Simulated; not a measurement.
# Mg4Pd4Eu4, PBEsol: a self-consistent calculation at fixed positions

Program: an electronic-structure code (development build), plane waves with its own PAW datasets. The cell is a crystal's, with a point defect. It was generated, and needn't be a real material.

## Input

Lengths are in Å, energies in eV and positions fractional. Keys for the starting density, mixing and convergence are left out.

```yaml
crystal:
  lattice:
    - [7.596489, -0.03582, -0.15473]
    - [-0.02092, 4.478525, 0.093851]
    - [-0.177805, 0.184659, 8.495719]
  atoms:
    - { symbol: Mg, position: [0.127163, 0.286552, 0.056736] }
    - { symbol: Mg, position: [0.363246, 0.741168, 0.559436] }
    - { symbol: Mg, position: [0.638599, 0.275452, 0.441619] }
    - { symbol: Mg, position: [0.864615, 0.762906, 0.933321] }
    - { symbol: Pd, position: [0.277251, 0.244214, 0.368363] }
    - { symbol: Pd, position: [0.248847, 0.746827, 0.872547] }
    - { symbol: Eu, position: [0.769344, 0.265199, 0.116878] }
    - { symbol: Pd, position: [0.714487, 0.728683, 0.622874] }
    - { symbol: Pd, position: [0.012893, 0.233467, 0.687086] }
    - { symbol: Eu, position: [0.470515, 0.747073, 0.160903] }
    - { symbol: Eu, position: [0.533135, 0.237262, 0.828056] }
    - { symbol: Eu, position: [0.979339, 0.736854, 0.32306] }
kpoints:
  mp_grid: { grid: [3, 4, 2], shift: [0.5, 0.5, 0.5] }
magnetization:
  spin_polarized: false
scf:
  occupations: { method: fermi_dirac }
  lower_state_search: "off"
hamiltonian:
  pseudopotentials: { kind: paw }
  xc: pbesol
basis:
  ecutwfc: 420
```

## Result

- Free energy: -69907.9738 eV per cell, -5825.6645 eV per atom (its zero depends on the PAW datasets)
- Energy extrapolated to zero smearing: -69906.3530 eV per cell
- Valence electrons: 180
- k-points at the start of the run: 12
- Spin: not polarised

Electrons near each atom are the smooth valence density's integral over a sphere (radii in Å: Mg 1.40, Pd 1.40, Eu 1.40). The spheres may overlap, only waves up to 11 Å⁻¹ are summed, and the values aren't ionic charges.

| Atom | Electrons |
|---|---|
| Mg 1 | 9.02 |
| Mg 2 | 8.94 |
| Mg 3 | 9.02 |
| Mg 4 | 9.05 |
| Pd 5 | 17.18 |
| Pd 6 | 17.18 |
| Eu 7 | 15.10 |
| Pd 8 | 17.18 |
| Pd 9 | 16.91 |
| Eu 10 | 14.78 |
| Eu 11 | 14.75 |
| Eu 12 | 14.73 |

Long-wave Fourier components of the smooth valence density, as its integral over the cell times exp(-iG·r), in electrons:

| h k l | d, Å | Re | Im |
|---|---|---|---|
| 0 0 1 | 8.485 | 1.76 | 4.03 |
| 1 0 0 | 7.591 | -2.07 | -0.38 |
| 1 0 -1 | 5.776 | 4.82 | -1.72 |
| 1 0 1 | 5.546 | -2.09 | -1.04 |
| 0 1 0 | 4.475 | -4.73 | 0.23 |
| 0 0 2 | 4.242 | -6.20 | 1.30 |
| 0 1 1 | 4.029 | -5.01 | 4.65 |
| 0 1 -1 | 3.891 | 6.33 | -1.94 |
| 1 -1 0 | 3.869 | -0.57 | 2.62 |
| 1 1 0 | 3.842 | 1.00 | -6.62 |
| 2 0 0 | 3.796 | -7.81 | 1.46 |
| 1 0 -2 | 3.770 | -34.7 | 2.50 |
| 1 0 2 | 3.640 | 24.0 | 2.12 |
| 1 -1 -1 | 3.599 | -14.0 | 5.41 |

This state isn't known to be the ground state.
